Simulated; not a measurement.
# O6H2Sc2, r2SCAN: a self-consistent calculation at fixed positions

Program: an electronic-structure code (development build), plane waves with its own PAW datasets. The cell is a known structure type with other elements put in, then strained and with its atoms displaced. It was generated, and needn't be a real material.

## Input

Lengths are in Å, energies in eV and positions fractional. Keys for the starting density, mixing and convergence are left out.

```yaml
crystal:
  lattice:
    - [4.785176, -0.012157, 0.087277]
    - [-2.403116, 4.106043, -0.110169]
    - [-2.302583, 1.29042, 5.089462]
  atoms:
    - { symbol: O, position: [0.950564, 0.751894, 0.7484] }
    - { symbol: O, position: [0.237478, 0.460565, 0.741698] }
    - { symbol: O, position: [0.54165, 0.041425, 0.749744] }
    - { symbol: O, position: [0.034642, 0.222291, 0.273975] }
    - { symbol: O, position: [0.755178, 0.546975, 0.244654] }
    - { symbol: O, position: [0.449644, 0.950909, 0.260419] }
    - { symbol: H, position: [0.242186, 0.748763, 0.747842] }
    - { symbol: H, position: [0.743583, 0.241178, 0.25045] }
    - { symbol: Sc, position: [0.020712, 0.01086, 0.998009] }
    - { symbol: Sc, position: [0.519056, 0.508476, 0.502885] }
kpoints:
  mp_grid: { grid: [5, 5, 4], shift: [0.0, 0.5, 0.5] }
magnetization:
  spin_polarized: false
scf:
  occupations: { method: fermi_dirac }
  lower_state_search: "off"
hamiltonian:
  pseudopotentials: { kind: paw }
  xc: r2scan
basis:
  ecutwfc: 500
```

## Result

- Free energy: -7722.5279 eV per cell, -772.2528 eV per atom (its zero depends on the PAW datasets)
- Energy extrapolated to zero smearing: -7722.3364 eV per cell
- Valence electrons: 60
- k-points at the start of the run: 50
- Spin: not polarised

Electrons near each atom are the smooth valence density's integral over a sphere (radii in Å: O 0.95, H 0.66, Sc 1.40). The spheres may overlap, only waves up to 11 Å⁻¹ are summed, and the values aren't ionic charges.

| Atom | Electrons |
|---|---|
| O 1 | 5.61 |
| O 2 | 5.57 |
| O 3 | 5.51 |
| O 4 | 5.53 |
| O 5 | 5.55 |
| O 6 | 5.55 |
| H 7 | 0.60 |
| H 8 | 0.60 |
| Sc 9 | 9.85 |
| Sc 10 | 9.84 |

Long-wave Fourier components of the smooth valence density, as its integral over the cell times exp(-iG·r), in electrons:

| h k l | d, Å | Re | Im |
|---|---|---|---|
| 0 0 1 | 5.151 | -1.37 | 0.35 |
| 1 0 0 | 3.999 | 0.68 | 0.13 |
| 0 1 0 | 3.993 | 0.91 | 0.47 |
| 1 -1 -1 | 3.951 | 0.49 | -0.52 |
| 1 -1 0 | 3.723 | 9.03 | -1.02 |
| 1 0 -1 | 3.615 | 8.13 | -1.22 |
| 0 1 1 | 3.573 | 8.38 | -1.02 |
| 0 1 -1 | 2.857 | 16.3 | 0.65 |
| 1 0 1 | 2.841 | 16.2 | -0.77 |
| 1 -1 -2 | 2.759 | 17.2 | -0.18 |
| 0 0 2 | 2.575 | -13.3 | 0.84 |
| 1 -1 1 | 2.535 | -0.30 | -1.19 |
| 1 0 -2 | 2.455 | -0.67 | -1.10 |
| 0 1 2 | 2.430 | 0.37 | 0.89 |

This state isn't known to be the ground state.
